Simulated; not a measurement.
# NiO2Cu, PBEsol: a self-consistent calculation at fixed positions

Program: an electronic-structure code (development build), plane waves with its own PAW datasets. The cell is a known structure type with other elements put in, then strained and with its atoms displaced. It was generated, and needn't be a real material.

## Input

Lengths are in Å, energies in eV and positions fractional. Keys for the starting density, mixing and convergence are left out.

```yaml
crystal:
  lattice:
    - [3.072929, 0.016377, -0.007362]
    - [-1.522282, 2.545716, -0.024677]
    - [-0.022416, -1.760248, 5.023178]
  atoms:
    - { symbol: Ni, position: [0.513851, 0.009696, 0.482413] }
    - { symbol: O, position: [0.064419, 0.199081, 0.324367] }
    - { symbol: O, position: [0.877621, 0.784702, 0.682222] }
    - { symbol: Cu, position: [0.017577, 0.987811, 7.9e-05] }
kpoints:
  mp_grid: { grid: [7, 7, 4], shift: [0.5, 0.5, 0.5] }
magnetization:
  spin_polarized: true
  magnetic_field: 353.87
scf:
  occupations: { method: fermi_dirac }
hamiltonian:
  pseudopotentials: { kind: paw }
  xc: pbesol
basis:
  ecutwfc: 420
```

## Result

- Free energy: -13512.0042 eV per cell, -3378.0011 eV per atom (its zero depends on the PAW datasets)
- Energy extrapolated to zero smearing: -13511.9756 eV per cell
- Valence electrons: 49
- k-points at the start of the run: 98
- Spin: collinear
- Total spin moment of the cell: about 0.9 μB

Electrons near each atom are the smooth valence density's integral over a sphere (radii in Å: Ni 1.38, O 0.95, Cu 1.40). The spheres may overlap, only waves up to 11 Å⁻¹ are summed, and the values aren't ionic charges. The spin moments are the program's own, from other spheres that don't overlap.

| Atom | Electrons | Spin moment, μB |
|---|---|---|
| Ni 1 | 18.57 | 0.74 |
| O 2 | 5.88 | 0.07 |
| O 3 | 5.85 | 0.08 |
| Cu 4 | 20.49 | -0.02 |

Long-wave Fourier components of the smooth valence density, as its integral over the cell times exp(-iG·r), in electrons:

| h k l | d, Å | Re | Im |
|---|---|---|---|
| 0 0 1 | 5.003 | -3.50 | -1.65 |
| 1 0 0 | 2.598 | 7.41 | 0.81 |
| 1 -1 0 | 2.578 | 6.62 | -1.37 |
| 0 1 -1 | 2.527 | 6.91 | 3.55 |
| 1 0 -1 | 2.507 | 26.2 | -3.62 |
| 0 0 2 | 2.502 | 20.4 | 2.86 |
| 1 -1 1 | 2.480 | 27.0 | -1.18 |
| 0 1 0 | 2.401 | 26.7 | 0.36 |
| 1 0 1 | 2.146 | 17.4 | -1.97 |
| 1 -1 -1 | 2.141 | 16.7 | -4.63 |
| 0 1 -2 | 2.134 | 16.5 | -2.70 |
| 1 0 -2 | 2.001 | -4.23 | 0.68 |
| 1 -1 2 | 1.982 | -4.87 | -4.63 |
| 0 1 1 | 1.924 | -4.71 | 0.17 |

This state isn't known to be the ground state.
